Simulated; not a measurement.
# S8CuFeCr4Mg, r2SCAN: a self-consistent calculation at fixed positions

Program: an electronic-structure code (development build), plane waves with its own PAW datasets. The cell is a crystal's, with a point defect. It was generated, and needn't be a real material.

## Input

Lengths are in Å, energies in eV and positions fractional. Keys for the starting density, mixing and convergence are left out.

```yaml
crystal:
  lattice:
    - [-0.044329, 5.057675, 4.966502]
    - [5.044949, -0.083382, 5.005555]
    - [5.02317, 5.07495, -0.061603]
  atoms:
    - { symbol: S, position: [0.621798, 0.647303, 0.600995] }
    - { symbol: S, position: [0.166281, 0.606679, 0.595419] }
    - { symbol: S, position: [0.63788, 0.583322, 0.163718] }
    - { symbol: S, position: [0.615365, 0.158289, 0.657695] }
    - { symbol: S, position: [0.146438, 0.110394, 0.117311] }
    - { symbol: S, position: [0.628098, 0.117088, 0.126482] }
    - { symbol: S, position: [0.136507, 0.16179, 0.588746] }
    - { symbol: S, position: [0.123118, 0.622056, 0.149791] }
    - { symbol: Cu, position: [0.769337, 0.742291, 0.776469] }
    - { symbol: Fe, position: [0.993028, 0.974507, 0.005699] }
    - { symbol: Cr, position: [0.413701, 0.364342, 0.357061] }
    - { symbol: Cr, position: [0.902503, 0.381034, 0.365291] }
    - { symbol: Cr, position: [0.377029, 0.365421, 0.890373] }
    - { symbol: Cr, position: [0.364887, 0.876721, 0.374366] }
    - { symbol: Mg, position: [0.827531, 0.784537, 0.338874] }
kpoints:
  mp_grid: { grid: [3, 3, 3], shift: [0.5, 0.0, 0.0] }
magnetization:
  spin_polarized: false
scf:
  occupations: { method: fermi_dirac }
  lower_state_search: "off"
hamiltonian:
  pseudopotentials: { kind: paw }
  xc: r2scan
basis:
  ecutwfc: 500
```

## Result

- Free energy: -33820.3475 eV per cell, -2254.6898 eV per atom (its zero depends on the PAW datasets)
- Energy extrapolated to zero smearing: -33820.0233 eV per cell
- Valence electrons: 149
- k-points at the start of the run: 14
- Spin: not polarised

Electrons near each atom are the smooth valence density's integral over a sphere (radii in Å: S 1.32, Cu 1.40, Fe 1.40, Cr 1.40, Mg 1.40). The spheres may overlap, only waves up to 11 Å⁻¹ are summed, and the values aren't ionic charges.

| Atom | Electrons |
|---|---|
| S 1 | 5.69 |
| S 2 | 5.40 |
| S 3 | 5.49 |
| S 4 | 5.38 |
| S 5 | 5.36 |
| S 6 | 5.60 |
| S 7 | 5.39 |
| S 8 | 5.79 |
| Cu 9 | 18.55 |
| Fe 10 | 16.20 |
| Cr 11 | 13.39 |
| Cr 12 | 13.40 |
| Cr 13 | 13.22 |
| Cr 14 | 13.23 |
| Mg 15 | 10.81 |

Long-wave Fourier components of the smooth valence density, as its integral over the cell times exp(-iG·r), in electrons:

| h k l | d, Å | Re | Im |
|---|---|---|---|
| 0 1 0 | 5.897 | -3.10 | 8.33 |
| 0 0 1 | 5.865 | -4.75 | -13.1 |
| 1 0 0 | 5.838 | 1.67 | 7.42 |
| 1 1 1 | 5.770 | 1.31 | 6.92 |
| 1 0 1 | 5.107 | 0.37 | -2.57 |
| 0 1 1 | 5.056 | 4.76 | -2.59 |
| 1 1 0 | 5.016 | -10.4 | 9.81 |
| 1 -1 0 | 3.617 | 34.8 | -9.77 |
| 0 1 -1 | 3.615 | 21.0 | -1.34 |
| 1 1 2 | 3.570 | 24.4 | -13.7 |
| 1 0 -1 | 3.569 | 20.3 | 2.17 |
| 1 2 1 | 3.553 | 26.4 | 9.02 |
| 2 1 1 | 3.543 | 28.7 | 10.5 |
| 1 -1 1 | 3.099 | 21.6 | 18.5 |

This state isn't known to be the ground state.
